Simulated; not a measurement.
# B3N6LiSr4, a composed functional: a self-consistent calculation at fixed positions

Program: an electronic-structure code (development build), plane waves with its own PAW datasets. The cell is strained, with displaced atoms. It was generated, and needn't be a real material.

## Input

Lengths are in Å, energies in eV and positions fractional. Keys for the starting density, mixing and convergence are left out.

```yaml
crystal:
  lattice:
    - [-3.713565, 3.731396, 3.818584]
    - [3.96705, -3.688872, 4.029544]
    - [3.749327, 3.724634, -3.77606]
  atoms:
    - { symbol: B, position: [0.973476, 0.492377, 0.48073] }
    - { symbol: B, position: [0.497455, 0.998167, 0.485039] }
    - { symbol: B, position: [0.509803, 0.49562, 0.001661] }
    - { symbol: "N", position: [0.019162, 0.340449, 0.338375] }
    - { symbol: "N", position: [0.308142, 0.99431, 0.321343] }
    - { symbol: "N", position: [0.977996, 0.656835, 0.67664] }
    - { symbol: "N", position: [0.690452, 0.04143, 0.721832] }
    - { symbol: "N", position: [0.334707, 0.323202, 0.992879] }
    - { symbol: "N", position: [0.691379, 0.66607, 0.981792] }
    - { symbol: Li, position: [0.997357, 0.993883, 0.005223] }
    - { symbol: Sr, position: [0.51502, 0.493969, 0.49428] }
    - { symbol: Sr, position: [0.493153, 0.005764, 0.996113] }
    - { symbol: Sr, position: [0.997522, 0.997056, 0.520776] }
    - { symbol: Sr, position: [0.006524, 0.497354, 0.994072] }
kpoints:
  mp_grid: { grid: [4, 3, 4], shift: [0.0, 0.5, 0.5] }
magnetization:
  spin_polarized: false
scf:
  occupations: { method: gaussian, width: 0.0339 }
  lower_state_search: "off"
hamiltonian:
  pseudopotentials: { kind: paw }
  xc: { exchange: { slater: 0.32, rpw86: 0.68 }, correlation: pbe }
basis:
  ecutwfc: 420
```

## Result

- Free energy: -17068.2470 eV per cell, -1219.1605 eV per atom (its zero depends on the PAW datasets)
- Energy extrapolated to zero smearing: -17068.2470 eV per cell
- Valence electrons: 82
- k-points at the start of the run: 24
- Spin: not polarised

Electrons near each atom are the smooth valence density's integral over a sphere (radii in Å: B 1.15, N 1.02, Li 1.40, Sr 1.40). The spheres may overlap, only waves up to 11 Å⁻¹ are summed, and the values aren't ionic charges.

| Atom | Electrons |
|---|---|
| B 1 | 4.35 |
| B 2 | 4.09 |
| B 3 | 4.06 |
| N 4 | 5.03 |
| N 5 | 5.06 |
| N 6 | 5.02 |
| N 7 | 4.88 |
| N 8 | 5.07 |
| N 9 | 4.89 |
| Li 10 | 2.61 |
| Sr 11 | 8.06 |
| Sr 12 | 8.05 |
| Sr 13 | 8.03 |
| Sr 14 | 8.08 |

Long-wave Fourier components of the smooth valence density, as its integral over the cell times exp(-iG·r), in electrons:

| h k l | d, Å | Re | Im |
|---|---|---|---|
| 0 1 0 | 5.681 | -0.21 | -1.84 |
| 1 0 0 | 5.430 | 2.12 | 1.16 |
| 0 0 1 | 5.381 | 2.28 | 1.97 |
| 0 1 -1 | 5.372 | 1.33 | -0.65 |
| 1 -1 0 | 5.334 | 0.81 | -3.29 |
| 1 0 -1 | 5.323 | 2.32 | -1.03 |
| 1 1 -1 | 3.918 | -5.22 | 1.66 |
| 1 -1 -1 | 3.852 | -5.22 | 0.40 |
| 1 -1 1 | 3.728 | -5.35 | 0.56 |
| 1 1 0 | 3.251 | -10.6 | 0.06 |
| 0 1 1 | 3.221 | -7.97 | 0.62 |
| 0 2 -1 | 3.215 | -12.6 | -0.90 |
| 1 -2 0 | 3.189 | -11.5 | -0.51 |
| 1 0 1 | 3.137 | -12.9 | 0.65 |

This state isn't known to be the ground state.
